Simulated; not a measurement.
# MnCl, r2SCAN +U with spin-orbit coupling: a self-consistent calculation at fixed positions

Program: an electronic-structure code (development build), plane waves with its own PAW datasets. The cell is a known structure type with other elements put in, then strained and with its atoms displaced. It was generated, and needn't be a real material.

## Input

Lengths are in Å, energies in eV and positions fractional. Keys for the starting density, mixing and convergence are left out.

```yaml
crystal:
  lattice:
    - [-0.032348, 2.729402, 2.662061]
    - [2.623493, -0.020411, 2.650124]
    - [2.593857, 2.687829, 0.009225]
  atoms:
    - { symbol: Mn, position: [0.029723, 0.971961, 0.029595], spin: 4.5, spin_axis: [-0.00848, 0.71586, 0.6982] }
    - { symbol: Cl, position: [0.463312, 0.534958, 0.544268] }
kpoints:
  mp_grid: { grid: [6, 6, 6], shift: [0.0, 0.5, 0.5] }
magnetization:
  noncollinear: true
  spin_orbit: true
scf:
  occupations: { method: fermi_dirac }
hamiltonian:
  pseudopotentials: { kind: paw_fr }
  xc: r2scan
  hubbard:
    projectors: all-electron-ortho-atomic
    sites: [{ species: Mn, l: d, u_eff: 5.62 }]
basis:
  ecutwfc: 500
```

## Result

- Free energy: -4985.6136 eV per cell, -2492.8068 eV per atom (its zero depends on the PAW datasets)
- Energy extrapolated to zero smearing: -4985.6102 eV per cell
- Valence electrons: 22
- k-points at the start of the run: 216
- Spin: spinor wavefunctions
- Total spin moment of the cell: about (0.0, 2.9, 2.8) μB

Electrons near each atom are the smooth valence density's integral over a sphere (radii in Å: Mn 1.40, Cl 1.28). The spheres may overlap, only waves up to 11 Å⁻¹ are summed, and the values aren't ionic charges. The spin moments are the program's own, under a smooth weight round each atom that overlaps its neighbours', so an atom can show some of a neighbour's spin and they needn't add up to the total.

| Atom | Electrons | Spin moment (x, y, z), μB |
|---|---|---|
| Mn 1 | 14.08 | -0.03, 2.49, 2.42 |
| Cl 2 | 6.33 | 0.00, 0.08, 0.08 |

Eigenvalues of the Hubbard occupation matrices (spin and orbital together):

- Mn 1 3d: 0.01 0.01 0.03 0.03 0.93 0.99 0.99 0.99 0.99 0.99

Long-wave Fourier components of the smooth valence density, as its integral over the cell times exp(-iG·r), in electrons:

| h k l | d, Å | Re | Im |
|---|---|---|---|
| 1 0 0 | 3.109 | 7.01 | -2.87 |
| 0 1 0 | 3.091 | 7.02 | 2.71 |
| 1 1 1 | 3.059 | 6.91 | -1.11 |
| 0 0 1 | 3.046 | 6.93 | -0.96 |
| 1 0 1 | 2.718 | 12.3 | -3.78 |
| 1 1 0 | 2.651 | 12.5 | -0.07 |
| 0 1 1 | 2.624 | 12.2 | -1.43 |
| 1 -1 0 | 1.910 | 8.15 | -2.20 |
| 2 1 1 | 1.905 | 7.99 | -2.81 |
| 0 1 -1 | 1.891 | 7.94 | 2.65 |
| 1 1 2 | 1.867 | 7.41 | -3.16 |
| 1 0 -1 | 1.866 | 8.12 | 0.51 |
| 1 2 1 | 1.864 | 8.13 | -0.64 |
| 2 0 1 | 1.644 | 4.84 | -3.44 |

This state isn't known to be the ground state.
